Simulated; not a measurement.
# Sn2Rb4Au7, r2SCAN: a self-consistent calculation at fixed positions

Program: an electronic-structure code (development build), plane waves with its own PAW datasets. The cell matches entry 7209423 of the Crystallography Open Database, at 1.039 times its volume per atom.

## Input

Lengths are in Å, energies in eV and positions fractional. Keys for the starting density, mixing and convergence are left out.

```yaml
crystal:
  lattice:
    - [6.887548, 0.0, 0.0]
    - [-3.443774, 5.964792, 0.0]
    - [-3.443774, 1.988264, 9.820067]
  atoms:
    - { symbol: Sn, position: [0.4507, 0.5493, 0.3521] }
    - { symbol: Sn, position: [0.5493, 0.4507, 0.6479] }
    - { symbol: Rb, position: [0.8122, 0.1878, 0.4366] }
    - { symbol: Rb, position: [0.1878, 0.8122, 0.5634] }
    - { symbol: Au, position: [0.0, 0.0, 0.0] }
    - { symbol: Au, position: [0.7867, 0.2133, 0.7688] }
    - { symbol: Au, position: [0.7867, 0.8046, 0.7688] }
    - { symbol: Au, position: [0.1954, 0.2133, 0.7688] }
    - { symbol: Au, position: [0.2133, 0.7867, 0.2312] }
    - { symbol: Au, position: [0.8046, 0.7867, 0.2312] }
    - { symbol: Au, position: [0.2133, 0.1954, 0.2312] }
    - { symbol: Rb, position: [0.6848, 0.3152, 0.0544] }
    - { symbol: Rb, position: [0.3152, 0.6848, 0.9456] }
kpoints:
  mp_grid: { grid: [3, 3, 2], shift: [0.0, 0.0, 0.0] }
magnetization:
  spin_polarized: false
scf:
  occupations: { method: fermi_dirac }
  lower_state_search: "off"
hamiltonian:
  pseudopotentials: { kind: paw }
  xc: r2scan
basis:
  ecutwfc: 500
```

## Result

- Free energy: -117338.9071 eV per cell, -9026.0698 eV per atom (its zero depends on the PAW datasets)
- Energy extrapolated to zero smearing: -117338.8560 eV per cell
- Valence electrons: 197
- k-points at the start of the run: 8
- Spin: not polarised

Electrons near each atom are the smooth valence density's integral over a sphere (radii in Å: Sn 1.40, Rb 1.40, Au 1.40). The spheres may overlap, only waves up to 11 Å⁻¹ are summed, and the values aren't ionic charges.

| Atom | Electrons |
|---|---|
| Sn 1 | 12.35 |
| Sn 2 | 12.35 |
| Rb 3 | 7.45 |
| Rb 4 | 7.45 |
| Au 5 | 17.86 |
| Au 6 | 17.87 |
| Au 7 | 17.87 |
| Au 8 | 17.87 |
| Au 9 | 17.87 |
| Au 10 | 17.87 |
| Au 11 | 17.87 |
| Rb 12 | 7.45 |
| Rb 13 | 7.45 |

Long-wave Fourier components of the smooth valence density, as its integral over the cell times exp(-iG·r), in electrons:

| h k l | d, Å | Re | Im |
|---|---|---|---|
| 0 0 1 | 9.820 | 15.5 | 0.00 |
| 0 1 0 | 5.846 | 20.1 | 0.00 |
| 1 0 0 | 5.846 | 20.1 | 0.00 |
| 1 -1 -1 | 5.846 | 20.1 | 0.00 |
| 0 1 1 | 5.529 | 52.2 | 0.00 |
| 1 0 -1 | 5.529 | 52.2 | 0.00 |
| 1 -1 0 | 5.529 | 52.2 | 0.00 |
| 0 0 2 | 4.910 | -63.8 | 0.00 |
| 0 1 -1 | 4.635 | -6.24 | 0.00 |
| 1 0 1 | 4.635 | -6.24 | 0.00 |
| 1 -1 -2 | 4.635 | -6.22 | 0.00 |
| 0 1 2 | 4.192 | -1.03 | 0.00 |
| 1 0 -2 | 4.192 | -1.03 | 0.00 |
| 1 -1 1 | 4.192 | -1.02 | 0.00 |

This state isn't known to be the ground state.
